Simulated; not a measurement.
# SrRe, a composed functional: a self-consistent calculation at fixed positions

Program: an electronic-structure code (development build), plane waves with its own PAW datasets. The cell is a known structure type with other elements put in, at an estimated volume. It was generated, and needn't be a real material.

## Input

Lengths are in Å, energies in eV and positions fractional. Keys for the starting density, mixing and convergence are left out.

```yaml
crystal:
  lattice:
    - [0.0, 2.93406997, 2.93406997]
    - [2.93406997, 0.0, 2.93406997]
    - [2.93406997, 2.93406997, 0.0]
  atoms:
    - { symbol: Sr, position: [0.0, 0.0, 0.0] }
    - { symbol: Re, position: [0.5, 0.5, 0.5] }
kpoints:
  mp_grid: { grid: [5, 5, 5], shift: [0.0, 0.0, 0.0] }
magnetization:
  spin_polarized: false
scf:
  occupations: { method: fermi_dirac, width: 0.0202 }
  lower_state_search: "off"
hamiltonian:
  pseudopotentials: { kind: paw }
  xc: { exchange: { slater: 0.6, b88: 0.4 }, correlation: pbe }
basis:
  ecutwfc: 420
```

## Result

- Free energy: -14132.7358 eV per cell, -7066.3679 eV per atom (its zero depends on the PAW datasets)
- Energy extrapolated to zero smearing: -14132.7327 eV per cell
- Valence electrons: 25
- k-points at the start of the run: 10
- Spin: not polarised

Electrons near each atom are the smooth valence density's integral over a sphere (radii in Å: Sr 1.40, Re 1.40). The spheres may overlap, only waves up to 11 Å⁻¹ are summed, and the values aren't ionic charges.

| Atom | Electrons |
|---|---|
| Sr 1 | 8.37 |
| Re 2 | 13.37 |

Long-wave Fourier components of the smooth valence density, as its integral over the cell times exp(-iG·r), in electrons:

| h k l | d, Å | Re | Im |
|---|---|---|---|
| 0 0 1 | 3.388 | -3.90 | 0.00 |
| 0 1 0 | 3.388 | -3.90 | 0.00 |
| 1 0 0 | 3.388 | -3.90 | 0.00 |
| 1 1 1 | 3.388 | -3.90 | 0.00 |
| 0 1 1 | 2.934 | 12.5 | 0.00 |
| 1 0 1 | 2.934 | 12.5 | 0.00 |
| 1 1 0 | 2.934 | 12.5 | 0.00 |
| 0 1 -1 | 2.075 | 7.42 | 0.00 |
| 1 0 -1 | 2.075 | 7.42 | 0.00 |
| 1 1 2 | 2.075 | 7.42 | 0.00 |
| 1 2 1 | 2.075 | 7.42 | 0.00 |
| 1 -1 0 | 2.075 | 7.42 | 0.00 |
| 2 1 1 | 2.075 | 7.42 | 0.00 |
| 0 1 2 | 1.769 | -1.98 | 0.00 |

This state isn't known to be the ground state.
